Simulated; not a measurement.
# CrS2AgSe, r2SCAN: a self-consistent calculation at fixed positions

Program: an electronic-structure code (development build), plane waves with its own PAW datasets. The cell is a crystal's, with a point defect. It was generated, and needn't be a real material.

## Input

Lengths are in Å, energies in eV and positions fractional. Keys for the starting density, mixing and convergence are left out.

```yaml
crystal:
  lattice:
    - [3.823092, -0.103739, 0.056948]
    - [-2.001387, 3.319138, -0.022711]
    - [-1.830019, 1.153984, 7.451746]
  atoms:
    - { symbol: Cr, position: [0.964814, 0.006663, 0.011923] }
    - { symbol: S, position: [0.717634, 0.363519, 0.176806] }
    - { symbol: S, position: [0.321188, 0.741272, 0.833775] }
    - { symbol: Ag, position: [0.143342, 0.829549, 0.474777] }
    - { symbol: Se, position: [0.394652, 0.462214, 0.247408] }
kpoints:
  mp_grid: { grid: [6, 6, 3], shift: [0.5, 0.5, 0.0] }
magnetization:
  spin_polarized: false
scf:
  occupations: { method: fermi_dirac }
  lower_state_search: "off"
hamiltonian:
  pseudopotentials: { kind: paw }
  xc: r2scan
basis:
  ecutwfc: 500
```

## Result

- Free energy: -18269.1753 eV per cell, -3653.8351 eV per atom (its zero depends on the PAW datasets)
- Energy extrapolated to zero smearing: -18269.0871 eV per cell
- Valence electrons: 61
- k-points at the start of the run: 54
- Spin: not polarised

Electrons near each atom are the smooth valence density's integral over a sphere (radii in Å: Cr 1.40, S 1.32, Ag 1.40, Se 1.40). The spheres may overlap, only waves up to 11 Å⁻¹ are summed, and the values aren't ionic charges.

| Atom | Electrons |
|---|---|
| Cr 1 | 13.43 |
| S 2 | 6.86 |
| S 3 | 5.29 |
| Ag 4 | 18.02 |
| Se 5 | 16.31 |

Long-wave Fourier components of the smooth valence density, as its integral over the cell times exp(-iG·r), in electrons:

| h k l | d, Å | Re | Im |
|---|---|---|---|
| 0 0 1 | 7.476 | 0.74 | -18.6 |
| 0 0 2 | 3.738 | 8.00 | 2.83 |
| 1 -1 -1 | 3.327 | 13.3 | 25.7 |
| 1 -1 0 | 3.255 | 10.4 | -6.03 |
| 0 1 0 | 3.227 | 3.05 | 9.30 |
| 1 0 0 | 3.199 | 6.94 | -14.9 |
| 0 1 1 | 3.138 | -2.90 | -0.58 |
| 1 0 -1 | 3.072 | 4.11 | 5.76 |
| 1 -1 -2 | 2.862 | -4.94 | -8.29 |
| 1 0 1 | 2.826 | -3.42 | 17.1 |
| 0 1 -1 | 2.815 | 6.51 | -20.2 |
| 1 -1 1 | 2.729 | 11.7 | 3.10 |
| 0 1 2 | 2.645 | 18.0 | 13.3 |
| 1 0 -2 | 2.582 | 17.2 | -1.63 |

This state isn't known to be the ground state.
